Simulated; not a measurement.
# O8Li2Fe2P2, r2SCAN: a self-consistent calculation at fixed positions

Program: an electronic-structure code (development build), plane waves with its own PAW datasets. The cell matches entry 7222395 of the Crystallography Open Database, at 1.046 times its volume per atom.

## Input

Lengths are in Å, energies in eV and positions fractional. Keys for the starting density, mixing and convergence are left out.

```yaml
crystal:
  lattice:
    - [2.80286324, 4.19008517, 0.0]
    - [2.80286324, -4.19008517, 0.0]
    - [0.0, 0.0, -6.25054236]
  atoms:
    - { symbol: O, position: [0.695, 0.761, 0.75] }
    - { symbol: O, position: [0.305, 0.239, 0.25] }
    - { symbol: O, position: [0.761, 0.695, 0.25] }
    - { symbol: O, position: [0.239, 0.305, 0.75] }
    - { symbol: Li, position: [0.676, 0.324, 0.75] }
    - { symbol: Li, position: [0.324, 0.676, 0.25] }
    - { symbol: Fe, position: [0.0, 0.0, 0.0] }
    - { symbol: Fe, position: [0.0, 0.0, 0.5] }
    - { symbol: P, position: [0.3504, 0.6496, 0.75] }
    - { symbol: P, position: [0.6496, 0.3504, 0.25] }
    - { symbol: O, position: [0.247, 0.753, 0.957] }
    - { symbol: O, position: [0.753, 0.247, 0.457] }
    - { symbol: O, position: [0.753, 0.247, 0.043] }
    - { symbol: O, position: [0.247, 0.753, 0.543] }
kpoints:
  mp_grid: { grid: [4, 4, 3], shift: [0.5, 0.5, 0.0] }
magnetization:
  spin_polarized: false
scf:
  occupations: { method: fermi_dirac }
  lower_state_search: "off"
hamiltonian:
  pseudopotentials: { kind: paw }
  xc: r2scan
basis:
  ecutwfc: 500
```

## Result

- Free energy: -15455.0305 eV per cell, -1103.9308 eV per atom (its zero depends on the PAW datasets)
- Energy extrapolated to zero smearing: -15455.0296 eV per cell
- Valence electrons: 96
- k-points at the start of the run: 12
- Spin: not polarised

Electrons near each atom are the smooth valence density's integral over a sphere (radii in Å: O 0.95, Li 1.40, Fe 1.40, P 1.39). The spheres may overlap, only waves up to 11 Å⁻¹ are summed, and the values aren't ionic charges.

| Atom | Electrons |
|---|---|
| O 1 | 5.85 |
| O 2 | 5.85 |
| O 3 | 5.85 |
| O 4 | 5.85 |
| Li 5 | 3.26 |
| Li 6 | 3.26 |
| Fe 7 | 15.33 |
| Fe 8 | 15.33 |
| P 9 | 8.88 |
| P 10 | 8.88 |
| O 11 | 5.90 |
| O 12 | 5.90 |
| O 13 | 5.90 |
| O 14 | 5.90 |

Long-wave Fourier components of the smooth valence density, as its integral over the cell times exp(-iG·r), in electrons:

| h k l | d, Å | Re | Im |
|---|---|---|---|
| 0 1 0 | 4.659 | 19.1 | 0.00 |
| 1 0 0 | 4.659 | 19.1 | 0.00 |
| 1 -1 0 | 4.190 | 20.1 | 0.00 |
| 0 1 1 | 3.736 | -5.86 | 0.00 |
| 0 1 -1 | 3.736 | 5.86 | 0.00 |
| 1 0 1 | 3.736 | 5.86 | 0.00 |
| 1 0 -1 | 3.736 | -5.86 | 0.00 |
| 1 -1 1 | 3.480 | -8.14 | 0.00 |
| 1 -1 -1 | 3.480 | 8.14 | 0.00 |
| 0 0 2 | 3.125 | 13.8 | 0.00 |
| 1 1 0 | 2.803 | 28.5 | 0.00 |
| 0 1 2 | 2.595 | 26.1 | 0.00 |
| 0 1 -2 | 2.595 | 26.1 | 0.00 |
| 1 0 2 | 2.595 | 26.1 | 0.00 |

This state isn't known to be the ground state.
